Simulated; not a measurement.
# Hg7O4Cl4, a composed functional: a self-consistent calculation at fixed positions

Program: an electronic-structure code (development build), plane waves with its own PAW datasets. The cell is a crystal's, with a point defect. It was generated, and needn't be a real material.

## Input

Lengths are in Å, energies in eV and positions fractional. Keys for the starting density, mixing and convergence are left out.

```yaml
crystal:
  lattice:
    - [0.099646, 5.961521, 0.065015]
    - [5.771355, -2.879891, 0.038796]
    - [2.369104, -0.057468, -9.168191]
  atoms:
    - { symbol: Hg, position: [0.005734, 0.490258, 0.504662] }
    - { symbol: Hg, position: [0.581155, 0.01685, 0.761971] }
    - { symbol: Hg, position: [0.425736, 0.006408, 0.258662] }
    - { symbol: Hg, position: [0.135723, 0.911609, 0.881008] }
    - { symbol: Hg, position: [0.23391, 0.107025, 0.585533] }
    - { symbol: Hg, position: [0.860495, 0.103749, 0.08977] }
    - { symbol: Hg, position: [0.767374, 0.920003, 0.398616] }
    - { symbol: O, position: [0.259389, 0.154961, 0.071615] }
    - { symbol: O, position: [0.077624, 0.825866, 0.446017] }
    - { symbol: O, position: [0.727539, 0.833323, 0.931701] }
    - { symbol: O, position: [0.900503, 0.141265, 0.561176] }
    - { symbol: Cl, position: [0.477326, 0.381352, 0.357035] }
    - { symbol: Cl, position: [0.09077, 0.581659, 0.155692] }
    - { symbol: Cl, position: [0.513756, 0.628694, 0.657032] }
    - { symbol: Cl, position: [0.883893, 0.369548, 0.855844] }
kpoints:
  mp_grid: { grid: [4, 3, 2], shift: [0.0, 0.5, 0.0] }
magnetization:
  spin_polarized: false
scf:
  occupations: { method: gaussian, width: 0.112 }
  lower_state_search: "off"
hamiltonian:
  pseudopotentials: { kind: paw }
  xc: { exchange: rpbe, correlation: lda }
basis:
  ecutwfc: 420
```

## Result

- Free energy: -104163.6055 eV per cell, -6944.2404 eV per atom (its zero depends on the PAW datasets)
- Energy extrapolated to zero smearing: -104163.5596 eV per cell
- Valence electrons: 192
- k-points at the start of the run: 14
- Spin: not polarised

Electrons near each atom are the smooth valence density's integral over a sphere (radii in Å: Hg 1.40, O 0.95, Cl 1.28). The spheres may overlap, only waves up to 11 Å⁻¹ are summed, and the values aren't ionic charges.

| Atom | Electrons |
|---|---|
| Hg 1 | 18.79 |
| Hg 2 | 18.61 |
| Hg 3 | 18.56 |
| Hg 4 | 18.50 |
| Hg 5 | 18.69 |
| Hg 6 | 18.53 |
| Hg 7 | 18.63 |
| O 8 | 5.44 |
| O 9 | 5.67 |
| O 10 | 5.47 |
| O 11 | 5.70 |
| Cl 12 | 6.26 |
| Cl 13 | 6.16 |
| Cl 14 | 6.20 |
| Cl 15 | 6.28 |

Long-wave Fourier components of the smooth valence density, as its integral over the cell times exp(-iG·r), in electrons:

| h k l | d, Å | Re | Im |
|---|---|---|---|
| 0 0 1 | 9.195 | -20.2 | 1.88 |
| 0 1 0 | 5.651 | 68.3 | -7.55 |
| 0 1 1 | 5.427 | 13.3 | 1.30 |
| 1 0 0 | 5.356 | 18.2 | 1.24 |
| 1 -1 0 | 5.189 | -15.3 | 3.36 |
| 1 0 1 | 4.830 | 4.08 | 5.57 |
| 1 -1 -1 | 4.789 | -9.83 | 0.39 |
| 0 0 2 | 4.598 | 12.8 | 5.86 |
| 1 0 -1 | 4.449 | -6.19 | 2.96 |
| 0 1 -1 | 4.371 | 15.5 | -1.15 |
| 1 -1 1 | 4.290 | 4.78 | 1.81 |
| 0 1 2 | 4.074 | -49.0 | 4.12 |
| 1 -1 -2 | 3.683 | 11.0 | 7.12 |
| 1 0 2 | 3.663 | 37.1 | -2.72 |

This state isn't known to be the ground state.
